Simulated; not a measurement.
# InKRb2F6, r2SCAN: a self-consistent calculation at fixed positions

Program: an electronic-structure code (development build), plane waves with its own PAW datasets. The cell is strained, with displaced atoms. It was generated, and needn't be a real material.

## Input

Lengths are in Å, energies in eV and positions fractional. Keys for the starting density, mixing and convergence are left out.

```yaml
crystal:
  lattice:
    - [-0.011298, 4.562297, 4.42163]
    - [4.41745, 0.039098, 4.371235]
    - [4.430839, 4.525291, 0.025709]
  atoms:
    - { symbol: In, position: [0.018188, 0.001534, 0.000788] }
    - { symbol: K, position: [0.494109, 0.509818, 0.49986] }
    - { symbol: Rb, position: [0.249894, 0.25208, 0.238541] }
    - { symbol: Rb, position: [0.749855, 0.747932, 0.74682] }
    - { symbol: F, position: [0.207009, 0.221698, 0.786227] }
    - { symbol: F, position: [0.777016, 0.758641, 0.244094] }
    - { symbol: F, position: [0.764849, 0.240112, 0.216997] }
    - { symbol: F, position: [0.231324, 0.781239, 0.770905] }
    - { symbol: F, position: [0.235306, 0.758679, 0.233751] }
    - { symbol: F, position: [0.770043, 0.229559, 0.765782] }
kpoints:
  mp_grid: { grid: [4, 4, 4], shift: [0.0, 0.5, 0.0] }
magnetization:
  spin_polarized: false
scf:
  occupations: { method: fermi_dirac, width: 0.0664 }
  lower_state_search: "off"
hamiltonian:
  pseudopotentials: { kind: paw }
  xc: r2scan
basis:
  ecutwfc: 500
```

## Result

- Free energy: -18580.2527 eV per cell, -1858.0253 eV per atom (its zero depends on the PAW datasets)
- Energy extrapolated to zero smearing: -18580.2527 eV per cell
- Valence electrons: 82
- k-points at the start of the run: 32
- Spin: not polarised

Electrons near each atom are the smooth valence density's integral over a sphere (radii in Å: In 1.40, K 1.40, Rb 1.40, F 0.96). The spheres may overlap, only waves up to 11 Å⁻¹ are summed, and the values aren't ionic charges.

| Atom | Electrons |
|---|---|
| In 1 | 12.24 |
| K 2 | 8.01 |
| Rb 3 | 7.45 |
| Rb 4 | 7.45 |
| F 5 | 6.86 |
| F 6 | 6.74 |
| F 7 | 6.76 |
| F 8 | 6.77 |
| F 9 | 6.76 |
| F 10 | 6.73 |

Long-wave Fourier components of the smooth valence density, as the integral over the cell of the density times exp(-iG·r), in electrons:

| h k l | d, Å | Re | Im |
|---|---|---|---|
| 1 0 0 | 5.170 | 8.75 | -1.19 |
| 1 1 1 | 5.152 | 9.63 | -1.03 |
| 0 0 1 | 5.114 | 8.71 | -0.13 |
| 0 1 0 | 5.093 | 7.34 | 0.37 |
| 1 0 1 | 4.524 | 17.2 | -1.20 |
| 0 1 1 | 4.430 | 17.6 | -0.67 |
| 1 1 0 | 4.383 | 17.7 | -3.12 |
| 2 1 1 | 3.175 | 11.7 | -2.18 |
| 1 1 2 | 3.166 | 11.5 | -1.73 |
| 1 -1 0 | 3.164 | 11.1 | -0.69 |
| 1 0 -1 | 3.124 | 11.6 | -2.50 |
| 0 1 -1 | 3.121 | 11.0 | -4.07 |
| 1 2 1 | 3.107 | 11.5 | -0.36 |
| 2 0 1 | 2.729 | 2.25 | -1.85 |

This state isn't known to be the ground state.
